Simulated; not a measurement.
# P2Rb2H4O8, PBE: a self-consistent calculation at fixed positions

Program: an electronic-structure code (development build), plane waves with its own PAW datasets. The cell comes from a database entry, at a slightly scaled volume.

## Input

Lengths are in Å, energies in eV and positions fractional. Keys for the starting density, mixing and convergence are left out.

```yaml
crystal:
  lattice:
    - [6.249586, 0.0, 4.617318]
    - [0.0, 6.287063, 0.0]
    - [-1.603399, 0.0, 4.617318]
  atoms:
    - { symbol: P, position: [0.2458, 0.75, 0.2883] }
    - { symbol: P, position: [0.7542, 0.25, 0.7117] }
    - { symbol: Rb, position: [0.2619, 0.25, 0.7904] }
    - { symbol: Rb, position: [0.7381, 0.75, 0.2096] }
    - { symbol: H, position: [0.413101, 0.75, 0.791759] }
    - { symbol: H, position: [0.586899, 0.25, 0.208241] }
    - { symbol: O, position: [0.3998, 0.75, 0.9987] }
    - { symbol: O, position: [0.6002, 0.25, 0.0013] }
    - { symbol: O, position: [0.3355, 0.75, 0.5204] }
    - { symbol: O, position: [0.6645, 0.25, 0.4796] }
    - { symbol: H, position: [0.0, 0.5, 0.5] }
    - { symbol: H, position: [0.0, 0.0, 0.5] }
    - { symbol: O, position: [0.1303, 0.55, 0.2878] }
    - { symbol: O, position: [0.8697, 0.05, 0.7122] }
    - { symbol: O, position: [0.8697, 0.45, 0.7122] }
    - { symbol: O, position: [0.1303, 0.95, 0.2878] }
kpoints:
  mp_grid: { grid: [3, 3, 4], shift: [0.5, 0.5, 0.0] }
magnetization:
  spin_polarized: false
scf:
  occupations: { method: gaussian, width: 0.2901 }
  lower_state_search: "off"
hamiltonian:
  pseudopotentials: { kind: paw }
  xc: pbe
basis:
  ecutwfc: 420
```

## Result

- Free energy: -12657.5726 eV per cell, -791.0983 eV per atom (its zero depends on the PAW datasets)
- Energy extrapolated to zero smearing: -12657.5726 eV per cell
- Valence electrons: 80
- k-points at the start of the run: 14
- Spin: not polarised

Electrons near each atom are the smooth valence density's integral over a sphere (radii in Å: P 1.39, Rb 1.40, H 0.66, O 0.95). The spheres may overlap, only waves up to 11 Å⁻¹ are summed, and the values aren't ionic charges.

| Atom | Electrons |
|---|---|
| P 1 | 9.82 |
| P 2 | 9.82 |
| Rb 3 | 7.44 |
| Rb 4 | 7.44 |
| H 5 | 0.99 |
| H 6 | 0.99 |
| O 7 | 6.05 |
| O 8 | 6.05 |
| O 9 | 5.92 |
| O 10 | 5.92 |
| H 11 | 0.72 |
| H 12 | 0.72 |
| O 13 | 5.92 |
| O 14 | 5.92 |
| O 15 | 5.92 |
| O 16 | 5.92 |

Long-wave Fourier components of the smooth valence density, as its integral over the cell times exp(-iG·r), in electrons:

| h k l | d, Å | Re | Im |
|---|---|---|---|
| 1 0 0 | 7.418 | -0.12 | 0.00 |
| 1 1 0 | 4.796 | 14.9 | 0.00 |
| 1 -1 0 | 4.796 | -14.9 | 0.00 |
| 0 0 1 | 4.667 | -4.33 | 0.00 |
| 1 0 1 | 4.617 | -15.8 | 0.00 |
| 0 1 1 | 3.747 | 18.2 | 0.00 |
| 0 1 -1 | 3.747 | -18.2 | 0.00 |
| 1 1 1 | 3.721 | -2.23 | 0.00 |
| 1 -1 1 | 3.721 | 2.23 | 0.00 |
| 2 0 0 | 3.709 | -16.2 | 0.00 |
| 1 0 -1 | 3.508 | -1.04 | 0.00 |
| 2 0 1 | 3.446 | -17.1 | 0.00 |
| 2 1 0 | 3.195 | -10.8 | 0.00 |
| 2 -1 0 | 3.195 | 10.8 | 0.00 |

This state isn't known to be the ground state.
